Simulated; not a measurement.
# O8Si2Co4, a composed functional: a self-consistent calculation at fixed positions

Program: an electronic-structure code (development build), plane waves with its own PAW datasets. The cell is a known structure type with other elements put in, then strained and with its atoms displaced. It was generated, and needn't be a real material.

## Input

Lengths are in Å, energies in eV and positions fractional. Keys for the starting density, mixing and convergence are left out.

```yaml
crystal:
  lattice:
    - [-3.045354, 4.751794, 0.066504]
    - [2.850005, -0.04965, 5.249792]
    - [2.895083, 4.658151, -0.071723]
  atoms:
    - { symbol: O, position: [0.281829, 0.0879, 0.169969] }
    - { symbol: O, position: [0.79205, 0.083837, 0.252291] }
    - { symbol: O, position: [0.257294, 0.421462, 0.791731] }
    - { symbol: O, position: [0.173287, 0.42094, 0.292889] }
    - { symbol: O, position: [0.714117, 0.9171, 0.82684] }
    - { symbol: O, position: [0.205989, 0.918189, 0.757474] }
    - { symbol: O, position: [0.75861, 0.582319, 0.208046] }
    - { symbol: O, position: [0.825075, 0.582456, 0.70654] }
    - { symbol: Si, position: [0.129257, 0.245387, 0.122601] }
    - { symbol: Si, position: [0.87244, 0.747475, 0.889343] }
    - { symbol: Co, position: [0.441748, 0.250161, 0.447228] }
    - { symbol: Co, position: [0.80654, 0.253259, 0.794172] }
    - { symbol: Co, position: [0.549272, 0.747221, 0.552428] }
    - { symbol: Co, position: [0.181549, 0.743334, 0.220713] }
kpoints:
  mp_grid: { grid: [4, 4, 4], shift: [0.0, 0.0, 0.5] }
magnetization:
  spin_polarized: false
scf:
  occupations: { method: fermi_dirac, width: 0.0118 }
  lower_state_search: "off"
hamiltonian:
  pseudopotentials: { kind: paw }
  xc: { exchange: { slater: 0.89, pbe: 0.11 }, correlation: lda }
basis:
  ecutwfc: 420
```

## Result

- Free energy: -25972.1702 eV per cell, -1855.1550 eV per atom (its zero depends on the PAW datasets)
- Energy extrapolated to zero smearing: -25972.1633 eV per cell
- Valence electrons: 124
- k-points at the start of the run: 32
- Spin: not polarised

Electrons near each atom are the smooth valence density's integral over a sphere (radii in Å: O 0.95, Si 1.40, Co 1.39). The spheres may overlap, only waves up to 11 Å⁻¹ are summed, and the values aren't ionic charges.

| Atom | Electrons |
|---|---|
| O 1 | 5.90 |
| O 2 | 5.75 |
| O 3 | 5.80 |
| O 4 | 5.80 |
| O 5 | 5.80 |
| O 6 | 5.76 |
| O 7 | 5.83 |
| O 8 | 5.78 |
| Si 9 | 8.41 |
| Si 10 | 8.09 |
| Co 11 | 16.50 |
| Co 12 | 16.64 |
| Co 13 | 16.59 |
| Co 14 | 16.67 |

Long-wave Fourier components of the smooth valence density, as the integral over the cell of the density times exp(-iG·r), in electrons:

| h k l | d, Å | Re | Im |
|---|---|---|---|
| 0 1 0 | 5.315 | -1.40 | -0.01 |
| 1 0 1 | 4.703 | -0.76 | -0.18 |
| 1 0 0 | 4.662 | -7.91 | -0.38 |
| 0 0 1 | 4.555 | -12.7 | -0.42 |
| 1 -1 0 | 4.525 | -8.12 | -0.74 |
| 0 1 1 | 4.420 | 10.6 | -0.87 |
| 1 -1 1 | 3.526 | -24.0 | -0.25 |
| 1 1 1 | 3.518 | 25.3 | 0.97 |
| 1 -1 -1 | 2.967 | 3.14 | -0.43 |
| 1 1 0 | 2.962 | 1.83 | 1.08 |
| 0 1 -1 | 2.936 | -2.64 | -1.35 |
| 1 -2 0 | 2.858 | 2.65 | 0.46 |
| 0 2 1 | 2.829 | 2.77 | 1.00 |
| 2 0 1 | 2.729 | -37.7 | -1.16 |

This state isn't known to be the ground state. Spin polarisation was switched off, and a magnetic state may lie much lower.
